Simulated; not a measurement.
# NaBeH3, r2SCAN: a self-consistent calculation at fixed positions

Program: an electronic-structure code (development build), plane waves with its own PAW datasets. The cell is strained, with displaced atoms. It was generated, and needn't be a real material.

## Input

Lengths are in Å, energies in eV and positions fractional. Keys for the starting density, mixing and convergence are left out.

```yaml
crystal:
  lattice:
    - [3.228053, 0.022953, -0.150694]
    - [0.022953, 3.271932, -0.045351]
    - [-0.150694, -0.045351, 3.244143]
  atoms:
    - { symbol: Na, position: [0.512528, 0.491325, 0.499931] }
    - { symbol: Be, position: [0.986651, 0.994884, 0.997625] }
    - { symbol: H, position: [0.999461, 0.014713, 0.506815] }
    - { symbol: H, position: [0.490175, 0.995983, 0.003932] }
    - { symbol: H, position: [0.007495, 0.490798, 0.996538] }
kpoints:
  mp_grid: { grid: [6, 6, 6], shift: [0.0, 0.5, 0.0] }
magnetization:
  spin_polarized: false
scf:
  occupations: { method: fermi_dirac }
  lower_state_search: "off"
hamiltonian:
  pseudopotentials: { kind: paw }
  xc: r2scan
basis:
  ecutwfc: 500
```

## Result

- Free energy: -1630.2118 eV per cell, -326.0424 eV per atom (its zero depends on the PAW datasets)
- Energy extrapolated to zero smearing: -1630.2118 eV per cell
- Valence electrons: 14
- k-points at the start of the run: 108
- Spin: not polarised

Electrons near each atom are the smooth valence density's integral over a sphere (radii in Å: Na 1.40, Be 1.31, H 0.66). The spheres may overlap, only waves up to 11 Å⁻¹ are summed, and the values aren't ionic charges.

| Atom | Electrons |
|---|---|
| Na 1 | 8.51 |
| Be 2 | 2.25 |
| H 3 | 0.73 |
| H 4 | 0.74 |
| H 5 | 0.73 |

Long-wave Fourier components of the smooth valence density, as its integral over the cell times exp(-iG·r), in electrons:

| h k l | d, Å | Re | Im |
|---|---|---|---|
| 0 1 0 | 3.271 | -5.43 | -0.46 |
| 0 0 1 | 3.233 | -5.43 | 0.04 |
| 1 0 0 | 3.217 | -5.41 | 0.52 |
| 1 0 -1 | 2.394 | 5.53 | -0.59 |
| 0 1 -1 | 2.331 | 5.44 | 0.35 |
| 1 1 0 | 2.308 | 5.41 | -0.23 |
| 1 -1 0 | 2.280 | 5.31 | -0.66 |
| 0 1 1 | 2.269 | 5.34 | 0.36 |
| 1 0 1 | 2.182 | 5.17 | -0.43 |
| 1 1 -1 | 1.959 | -6.72 | 0.09 |
| 1 -1 -1 | 1.906 | -6.50 | 0.65 |
| 1 -1 1 | 1.823 | -6.23 | 0.67 |
| 1 1 1 | 1.807 | -6.21 | 0.13 |
| 0 2 0 | 1.635 | 5.43 | 0.47 |

This state isn't known to be the ground state.
